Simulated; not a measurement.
# La2Si4Al2, PBE: a self-consistent calculation at fixed positions

Program: an electronic-structure code (development build), plane waves with its own PAW datasets. The cell matches entry 7222181 of the Crystallography Open Database, at 1.035 times its volume per atom.

## Input

Lengths are in Å, energies in eV and positions fractional. Keys for the starting density, mixing and convergence are left out.

```yaml
crystal:
  lattice:
    - [2.121902, 3.67524, 0.0]
    - [-2.121902, 3.67524, 0.0]
    - [0.0, 0.0, 11.567299]
  atoms:
    - { symbol: La, position: [0.0, 0.0, 0.1867] }
    - { symbol: La, position: [0.0, 0.0, 0.8133] }
    - { symbol: Si, position: [0.3333, 0.3334, 0.9935] }
    - { symbol: Si, position: [0.6667, 0.6666, 0.0065] }
    - { symbol: Si, position: [0.3333, 0.3334, 0.3593] }
    - { symbol: Si, position: [0.6667, 0.6666, 0.6407] }
    - { symbol: Al, position: [0.3333, 0.3334, 0.583] }
    - { symbol: Al, position: [0.6667, 0.6666, 0.417] }
kpoints:
  mp_grid: { grid: [5, 5, 2], shift: [0.0, 0.0, 0.0] }
magnetization:
  spin_polarized: false
scf:
  occupations: { method: fermi_dirac }
  lower_state_search: "off"
hamiltonian:
  pseudopotentials: { kind: paw }
  xc: pbe
basis:
  ecutwfc: 420
```

## Result

- Free energy: -16122.5259 eV per cell, -2015.3157 eV per atom (its zero depends on the PAW datasets)
- Energy extrapolated to zero smearing: -16122.4583 eV per cell
- Valence electrons: 44
- k-points at the start of the run: 18
- Spin: not polarised

Electrons near each atom are the smooth valence density's integral over a sphere (radii in Å: La 1.40, Si 1.40, Al 1.40). The spheres may overlap, only waves up to 11 Å⁻¹ are summed, and the values aren't ionic charges.

| Atom | Electrons |
|---|---|
| La 1 | 8.21 |
| La 2 | 8.21 |
| Si 3 | 3.39 |
| Si 4 | 3.39 |
| Si 5 | 3.43 |
| Si 6 | 3.43 |
| Al 7 | 2.10 |
| Al 8 | 2.10 |

Long-wave Fourier components of the smooth valence density, as its integral over the cell times exp(-iG·r), in electrons:

| h k l | d, Å | Re | Im |
|---|---|---|---|
| 0 0 1 | 11.567 | 5.87 | 0.00 |
| 0 0 2 | 5.784 | -4.75 | 0.00 |
| 0 0 3 | 3.856 | -3.61 | 0.00 |
| 0 1 0 | 3.675 | 6.27 | 0.00 |
| 1 0 0 | 3.675 | 6.27 | 0.00 |
| 1 1 0 | 3.675 | 6.27 | 0.00 |
| 0 1 1 | 3.503 | 2.76 | 0.00 |
| 0 1 -1 | 3.503 | 5.43 | 0.00 |
| 1 1 1 | 3.503 | 5.43 | 0.00 |
| 1 1 -1 | 3.503 | 2.76 | 0.00 |
| 1 0 1 | 3.503 | 2.76 | 0.00 |
| 1 0 -1 | 3.503 | 5.43 | 0.00 |
| 0 1 2 | 3.102 | -5.63 | 0.00 |
| 0 1 -2 | 3.102 | -8.49 | 0.00 |

This state isn't known to be the ground state.
